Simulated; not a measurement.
# CaC3H9, PBE: a self-consistent calculation at fixed positions

Program: an electronic-structure code (development build), plane waves with its own PAW datasets. The system is an isolated atom, molecule or cluster in a periodic box.

## Input

Lengths are in Å, energies in eV and positions fractional. Keys for the starting density, mixing and convergence are left out.

```yaml
crystal:
  lattice:
    - [13.825006, 0.0, 0.0]
    - [0.0, 13.825006, 0.0]
    - [0.0, 0.0, 13.825006]
  atoms:
    - { symbol: Ca, position: [0.5, 0.5, 0.5] }
    - { symbol: C, position: [0.666542261, 0.5, 0.5] }
    - { symbol: H, position: [0.692560333, 0.5, 0.574425951] }
    - { symbol: H, position: [0.692560333, 0.435545236, 0.462787025] }
    - { symbol: H, position: [0.692560333, 0.564454764, 0.462787025] }
    - { symbol: C, position: [0.41672887, 0.644229829, 0.5] }
    - { symbol: H, position: [0.403719834, 0.66676214, 0.574425951] }
    - { symbol: H, position: [0.459539297, 0.698989522, 0.462787025] }
    - { symbol: H, position: [0.34790037, 0.634534758, 0.462787025] }
    - { symbol: C, position: [0.41672887, 0.355770171, 0.5] }
    - { symbol: H, position: [0.403719834, 0.33323786, 0.574425951] }
    - { symbol: H, position: [0.34790037, 0.365465242, 0.462787025] }
    - { symbol: H, position: [0.459539297, 0.301010478, 0.462787025] }
kpoints:
  mp_grid: { grid: [1, 1, 1], shift: [0.0, 0.0, 0.0] }
magnetization:
  spin_polarized: false
scf:
  occupations: { method: methfessel_paxton, width: 0.0493 }
  lower_state_search: "off"
hamiltonian:
  pseudopotentials: { kind: paw }
  xc: pbe
basis:
  ecutwfc: 420
```

## Result

- Free energy: -2711.2778 eV per cell, -208.5598 eV per atom (its zero depends on the PAW datasets)
- Energy extrapolated to zero smearing: -2711.2727 eV per cell
- Valence electrons: 31
- k-points at the start of the run: 1
- Spin: not polarised

Electrons near each atom are the smooth valence density's integral over a sphere (radii in Å: Ca 1.40, C 1.06, H 0.66). The spheres may overlap, only waves up to 11 Å⁻¹ are summed, and the values aren't ionic charges.

| Atom | Electrons |
|---|---|
| Ca 1 | 8.68 |
| C 2 | 4.37 |
| H 3 | 0.87 |
| H 4 | 0.87 |
| H 5 | 0.87 |
| C 6 | 4.37 |
| H 7 | 0.87 |
| H 8 | 0.87 |
| H 9 | 0.87 |
| C 10 | 4.37 |
| H 11 | 0.87 |
| H 12 | 0.87 |
| H 13 | 0.87 |

Long-wave Fourier components of the smooth valence density, as its integral over the cell times exp(-iG·r), in electrons:

| h k l | d, Å | Re | Im |
|---|---|---|---|
| 0 0 1 | 13.825 | -29.8 | -0.03 |
| 0 1 0 | 13.825 | -23.9 | 0.00 |
| 1 0 0 | 13.825 | -23.9 | -1.02 |
| 0 1 1 | 9.776 | 23.1 | -0.02 |
| 0 1 -1 | 9.776 | 23.1 | 0.02 |
| 1 0 1 | 9.776 | 23.1 | 0.95 |
| 1 0 -1 | 9.776 | 23.0 | 0.98 |
| 1 1 0 | 9.776 | 18.2 | -1.82 |
| 1 -1 0 | 9.776 | 18.2 | -1.82 |
| 1 1 1 | 7.982 | -17.6 | 1.78 |
| 1 1 -1 | 7.982 | -17.7 | 1.68 |
| 1 -1 1 | 7.982 | -17.6 | 1.78 |
| 1 -1 -1 | 7.982 | -17.7 | 1.68 |
| 0 0 2 | 6.912 | 26.5 | 0.23 |

This state isn't known to be the ground state.
